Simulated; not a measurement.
# Sr2B4Ir4, r2SCAN with spin-orbit coupling: a self-consistent calculation at fixed positions

Program: an electronic-structure code (development build), plane waves with its own PAW datasets. The cell matches entry 7209434 of the Crystallography Open Database, at 0.988 times its volume per atom.

## Input

Lengths are in Å, energies in eV and positions fractional. Keys for the starting density, mixing and convergence are left out.

```yaml
crystal:
  lattice:
    - [0.0, 4.683493, 3.001639]
    - [0.0, -4.683493, 3.001639]
    - [5.340397, 0.0, -3.001639]
  atoms:
    - { symbol: Sr, position: [0.0, 0.0, 0.0] }
    - { symbol: Sr, position: [0.75, 0.25, 0.5] }
    - { symbol: B, position: [0.323, 0.677, 0.0] }
    - { symbol: B, position: [0.677, 0.323, 0.0] }
    - { symbol: B, position: [0.427, 0.573, 0.5] }
    - { symbol: B, position: [0.073, 0.927, 0.5] }
    - { symbol: Ir, position: [0.3698, 0.3698, 0.7396] }
    - { symbol: Ir, position: [0.6302, 0.6302, 0.2604] }
    - { symbol: Ir, position: [0.3802, 0.8802, 0.7604] }
    - { symbol: Ir, position: [0.1198, 0.6198, 0.2396] }
kpoints:
  mp_grid: { grid: [4, 4, 4], shift: [0.0, 0.0, 0.5] }
magnetization:
  noncollinear: true
  spin_orbit: true
scf:
  occupations: { method: fermi_dirac, width: 0.0427 }
hamiltonian:
  pseudopotentials: { kind: paw_fr }
  xc: r2scan
basis:
  ecutwfc: 500
```

## Result

- Free energy: -55430.5168 eV per cell, -5543.0517 eV per atom (its zero depends on the PAW datasets)
- Energy extrapolated to zero smearing: -55430.5142 eV per cell
- Valence electrons: 100
- k-points at the start of the run: 15
- Spin: spinor wavefunctions, with every site's spin moment under 0.01 μB

Electrons near each atom are the smooth valence density's integral over a sphere (radii in Å: Sr 1.40, B 1.15, Ir 1.40). The spheres may overlap, only waves up to 11 Å⁻¹ are summed, and the values aren't ionic charges.

| Atom | Electrons |
|---|---|
| Sr 1 | 8.14 |
| Sr 2 | 8.14 |
| B 3 | 3.18 |
| B 4 | 3.18 |
| B 5 | 3.18 |
| B 6 | 3.18 |
| Ir 7 | 16.45 |
| Ir 8 | 16.45 |
| Ir 9 | 16.45 |
| Ir 10 | 16.45 |

Long-wave Fourier components of the smooth valence density, as its integral over the cell times exp(-iG·r), in electrons:

| h k l | d, Å | Re | Im |
|---|---|---|---|
| 0 1 0 | 4.569 | -13.3 | 13.3 |
| 1 0 0 | 4.569 | -13.3 | -13.3 |
| 1 0 -1 | 4.569 | -13.3 | 13.3 |
| 0 1 -1 | 4.569 | -13.3 | -13.3 |
| 1 -1 1 | 3.521 | 3.65 | 0.00 |
| 1 -1 -1 | 3.521 | 3.65 | 0.00 |
| 0 1 1 | 2.911 | 18.3 | 18.3 |
| 1 0 1 | 2.911 | 18.3 | -18.3 |
| 0 1 -2 | 2.911 | 18.3 | -18.3 |
| 1 0 -2 | 2.911 | 18.3 | 18.3 |
| 1 -2 0 | 2.681 | -5.91 | 5.91 |
| 1 -2 1 | 2.681 | -5.91 | -5.91 |
| 2 -1 0 | 2.681 | -5.91 | 5.91 |
| 2 -1 -1 | 2.681 | -5.91 | -5.91 |

This state isn't known to be the ground state.
